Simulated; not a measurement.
# Sn2Li2Pd4C2Nd, a composed functional +U: a self-consistent calculation at fixed positions

Program: an electronic-structure code (development build), plane waves with its own PAW datasets. The cell is a stack of two films. It was generated, and needn't be a real material.

## Input

Lengths are in Å, energies in eV and positions fractional. Keys for the starting density, mixing and convergence are left out.

```yaml
crystal:
  lattice:
    - [4.008798, -0.002841, 0.048184]
    - [2.007017, -3.788574, 0.067039]
    - [0.135861, -0.131447, 11.607641]
  atoms:
    - { symbol: Sn, position: [0.407384, 0.998042, 0.310545], spin: 0.0 }
    - { symbol: Sn, position: [0.754593, 0.309834, 0.67063], spin: 0.0 }
    - { symbol: Li, position: [0.714707, 0.352053, 0.12909], spin: 0.0 }
    - { symbol: Li, position: [0.052725, 0.675669, 0.50544], spin: 0.0 }
    - { symbol: Pd, position: [0.423195, 0.048417, 0.04069], spin: 1.0 }
    - { symbol: Pd, position: [0.699673, 0.358297, 0.400256], spin: 1.0 }
    - { symbol: Pd, position: [0.067735, 0.698417, 0.221557], spin: 1.0 }
    - { symbol: Pd, position: [0.393662, 0.030388, 0.571911], spin: 1.0 }
    - { symbol: C, position: [0.232409, 0.397641, 0.782886], spin: 0.0 }
    - { symbol: C, position: [0.332684, 0.063791, 0.824492], spin: 0.0 }
    - { symbol: Nd, position: [0.687121, 0.468776, 0.902481], spin: 3.0 }
kpoints:
  mp_grid: { grid: [5, 5, 2], shift: [0.5, 0.0, 0.5] }
magnetization:
  spin_polarized: true
scf:
  occupations: { method: fermi_dirac, width: 0.0563 }
hamiltonian:
  pseudopotentials: { kind: paw }
  xc: { exchange: rpbe, correlation: pbe }
  hubbard:
    projectors: all-electron-ortho-atomic
    sites:
      - { species: Nd, l: f, u_eff: 6.08 }
      - { species: Pd, l: d, u_eff: 1.51 }
basis:
  ecutwfc: 420
```

## Result

- Free energy: -48241.0111 eV per cell, -4385.5465 eV per atom (its zero depends on the PAW datasets)
- Energy extrapolated to zero smearing: -48240.9875 eV per cell
- Valence electrons: 128
- k-points at the start of the run: 25
- Spin: collinear
- Total spin moment of the cell: about 3.1 μB

Electrons near each atom are the smooth valence density's integral over a sphere (radii in Å: Sn 1.40, Li 1.40, Pd 1.40, C 1.06, Nd 1.40). The spheres may overlap, only waves up to 11 Å⁻¹ are summed, and the values aren't ionic charges. The spin moments are the program's own, from other spheres that don't overlap.

| Atom | Electrons | Spin moment, μB |
|---|---|---|
| Sn 1 | 12.46 | 0.00 |
| Sn 2 | 12.43 | 0.00 |
| Li 3 | 3.10 | 0.00 |
| Li 4 | 3.02 | 0.00 |
| Pd 5 | 17.33 | -0.01 |
| Pd 6 | 17.39 | 0.00 |
| Pd 7 | 17.40 | -0.01 |
| Pd 8 | 17.45 | 0.00 |
| C 9 | 4.13 | 0.00 |
| C 10 | 4.07 | 0.00 |
| Nd 11 | 11.77 | 2.91 |

Long-wave Fourier components of the smooth valence density, as its integral over the cell times exp(-iG·r), in electrons:

| h k l | d, Å | Re | Im |
|---|---|---|---|
| 0 0 1 | 11.603 | -8.79 | -12.1 |
| 0 0 2 | 5.801 | -0.26 | -0.63 |
| 0 0 3 | 3.868 | 12.1 | 10.1 |
| 0 1 0 | 3.786 | 9.48 | -17.3 |
| 0 1 1 | 3.624 | 15.4 | 4.29 |
| 0 1 -1 | 3.576 | -17.0 | 11.8 |
| 1 1 0 | 3.544 | -8.17 | -13.8 |
| 1 0 0 | 3.541 | -24.1 | 0.48 |
| 1 1 1 | 3.420 | 3.90 | 6.14 |
| 1 0 1 | 3.397 | -5.59 | -11.4 |
| 1 0 -1 | 3.377 | 7.37 | -0.11 |
| 1 1 -1 | 3.360 | -21.6 | 3.06 |
| 0 1 2 | 3.204 | 15.8 | -28.1 |
| 0 1 -2 | 3.139 | 7.87 | 5.65 |

This state isn't known to be the ground state. An open f shell has many self-consistent states, and a run often ends in a higher one.
